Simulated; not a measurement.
# Ga2MnPd, HSE06: a self-consistent calculation at fixed positions

Program: an electronic-structure code (development build), plane waves with its own PAW datasets. The cell is a known structure type with other elements put in, then strained and with its atoms displaced. It was generated, and needn't be a real material.

## Input

Lengths are in Å, energies in eV and positions fractional. Keys for the starting density, mixing and convergence are left out.

```yaml
crystal:
  lattice:
    - [0.011053, 3.039104, 2.931531]
    - [2.979126, 0.000391, 2.942193]
    - [2.965064, 3.035705, 0.014452]
  atoms:
    - { symbol: Ga, position: [0.254028, 0.241305, 0.257965], spin: 0.0 }
    - { symbol: Ga, position: [0.751641, 0.752398, 0.743228], spin: 0.0 }
    - { symbol: Mn, position: [0.488426, 0.49792, 0.502615], spin: 4.5 }
    - { symbol: Pd, position: [0.016119, 0.007791, 0.986368], spin: 1.0 }
kpoints:
  mp_grid: { grid: [3, 3, 3], shift: [0, 0, 0] }
magnetization:
  spin_polarized: true
scf:
  occupations: { method: fermi_dirac }
hamiltonian:
  pseudopotentials: { kind: paw }
  xc: hse06
basis:
  ecutwfc: 420
```

## Result

The hybrid ran on the mesh above. Its free energy and density were then corrected to a 5×5×5 mesh, by adding the change that a PBE run showed between the two meshes.

- Free energy: -18441.4745 eV per cell, -4610.3686 eV per atom (its zero depends on the PAW datasets)
- Valence electrons: 59
- k-points at the start of the run: 14
- Spin: collinear
- Total spin moment of the cell: about 3.2 μB

Electrons near each atom are the smooth valence density's integral over a sphere (radii in Å: Ga 1.40, Mn 1.40, Pd 1.40). The spheres may overlap, only waves up to 11 Å⁻¹ are summed, and the values aren't ionic charges. The spin moments are the program's own, from other spheres that don't overlap.

| Atom | Electrons | Spin moment, μB |
|---|---|---|
| Ga 1 | 12.47 | -0.07 |
| Ga 2 | 12.46 | -0.07 |
| Mn 3 | 14.67 | 3.75 |
| Pd 4 | 17.83 | -0.02 |

Long-wave Fourier components of the smooth valence density, as its integral over the cell times exp(-iG·r), in electrons:

| h k l | d, Å | Re | Im |
|---|---|---|---|
| 1 1 1 | 3.448 | 2.05 | -1.63 |
| 0 1 0 | 3.447 | 2.35 | -0.77 |
| 1 0 0 | 3.430 | 1.49 | -2.13 |
| 0 0 1 | 3.425 | 0.73 | 1.30 |
| 1 0 1 | 3.037 | 3.99 | 0.81 |
| 0 1 1 | 2.966 | 3.84 | 0.10 |
| 1 1 0 | 2.930 | 3.61 | -0.87 |
| 1 -1 0 | 2.123 | 30.5 | -0.49 |
| 1 1 2 | 2.121 | 30.4 | 0.51 |
| 2 1 1 | 2.110 | 30.1 | -0.48 |
| 0 1 -1 | 2.107 | 30.1 | -0.50 |
| 1 2 1 | 2.093 | 30.0 | 0.01 |
| 1 0 -1 | 2.076 | 29.6 | -0.96 |
| 2 1 2 | 1.823 | -1.39 | -1.34 |

This state isn't known to be the ground state.
